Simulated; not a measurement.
# HSr2O6Mn, r2SCAN +U: a self-consistent calculation at fixed positions

Program: an electronic-structure code (development build), plane waves with its own PAW datasets. The cell is a known structure type with other elements put in, at an estimated volume. It was generated, and needn't be a real material.

## Input

Lengths are in Å, energies in eV and positions fractional. Keys for the starting density, mixing and convergence are left out.

```yaml
crystal:
  lattice:
    - [0.0, 3.87706574, 3.87706574]
    - [3.87706574, 0.0, 3.87706574]
    - [3.87706574, 3.87706574, 0.0]
  atoms:
    - { symbol: H, position: [0.0, 0.0, 0.0] }
    - { symbol: Sr, position: [0.25, 0.25, 0.25] }
    - { symbol: Sr, position: [0.75, 0.75, 0.75] }
    - { symbol: O, position: [0.75, 0.25, 0.25] }
    - { symbol: O, position: [0.25, 0.75, 0.25] }
    - { symbol: O, position: [0.25, 0.75, 0.75] }
    - { symbol: O, position: [0.75, 0.25, 0.75] }
    - { symbol: O, position: [0.25, 0.25, 0.75] }
    - { symbol: O, position: [0.75, 0.75, 0.25] }
    - { symbol: Mn, position: [0.5, 0.5, 0.5], spin: 4.5 }
kpoints:
  mp_grid: { grid: [4, 4, 4], shift: [0.0, 0.0, 0.0] }
magnetization:
  spin_polarized: true
scf:
  occupations: { method: fermi_dirac }
  lower_state_search: "off"
hamiltonian:
  pseudopotentials: { kind: paw }
  xc: r2scan
  hubbard:
    projectors: all-electron-ortho-atomic
    sites: [{ species: Mn, l: d, u_eff: 5.63 }]
total_charge: 1
basis:
  ecutwfc: 500
```

## Result

- Free energy: -14444.8969 eV per cell, -1444.4897 eV per atom (its zero depends on the PAW datasets)
- Energy extrapolated to zero smearing: -14444.8178 eV per cell
- Valence electrons: 71
- k-points at the start of the run: 8
- Spin: collinear
- Total spin moment of the cell: about -1.0 μB

Electrons near each atom are the smooth valence density's integral over a sphere (radii in Å: H 0.66, Sr 1.40, O 0.95, Mn 1.40). The spheres may overlap, only waves up to 11 Å⁻¹ are summed, and the values aren't ionic charges. The spin moments are the program's own, from other spheres that don't overlap.

| Atom | Electrons | Spin moment, μB |
|---|---|---|
| H 1 | 0.28 | 0.12 |
| Sr 2 | 7.99 | 0.02 |
| Sr 3 | 7.99 | 0.02 |
| O 4 | 5.46 | -0.78 |
| O 5 | 5.46 | -0.78 |
| O 6 | 5.46 | -0.78 |
| O 7 | 5.46 | -0.78 |
| O 8 | 5.46 | -0.78 |
| O 9 | 5.46 | -0.78 |
| Mn 10 | 15.33 | 3.35 |

Eigenvalues of the Hubbard occupation matrices (spin up; spin down):

- Mn 10 3d: 0.72 0.72 0.98 0.98 0.98; 0.06 0.06 0.06 0.19 0.19

Long-wave Fourier components of the smooth valence density, as its integral over the cell times exp(-iG·r), in electrons:

| h k l | d, Å | Re | Im |
|---|---|---|---|
| 0 0 1 | 4.477 | -11.5 | 0.00 |
| 0 1 0 | 4.477 | -11.5 | 0.00 |
| 1 0 0 | 4.477 | -11.5 | 0.00 |
| 1 1 1 | 4.477 | -11.5 | 0.00 |
| 0 1 1 | 3.877 | 10.1 | 0.00 |
| 1 0 1 | 3.877 | 10.1 | 0.00 |
| 1 1 0 | 3.877 | 10.1 | 0.00 |
| 0 1 -1 | 2.741 | 9.94 | 0.00 |
| 1 0 -1 | 2.741 | 9.94 | 0.00 |
| 1 1 2 | 2.741 | 9.94 | 0.00 |
| 1 2 1 | 2.741 | 9.94 | 0.00 |
| 1 -1 0 | 2.741 | 9.94 | 0.00 |
| 2 1 1 | 2.741 | 9.94 | 0.00 |
| 0 1 2 | 2.338 | -8.31 | 0.00 |

This state isn't known to be the ground state.
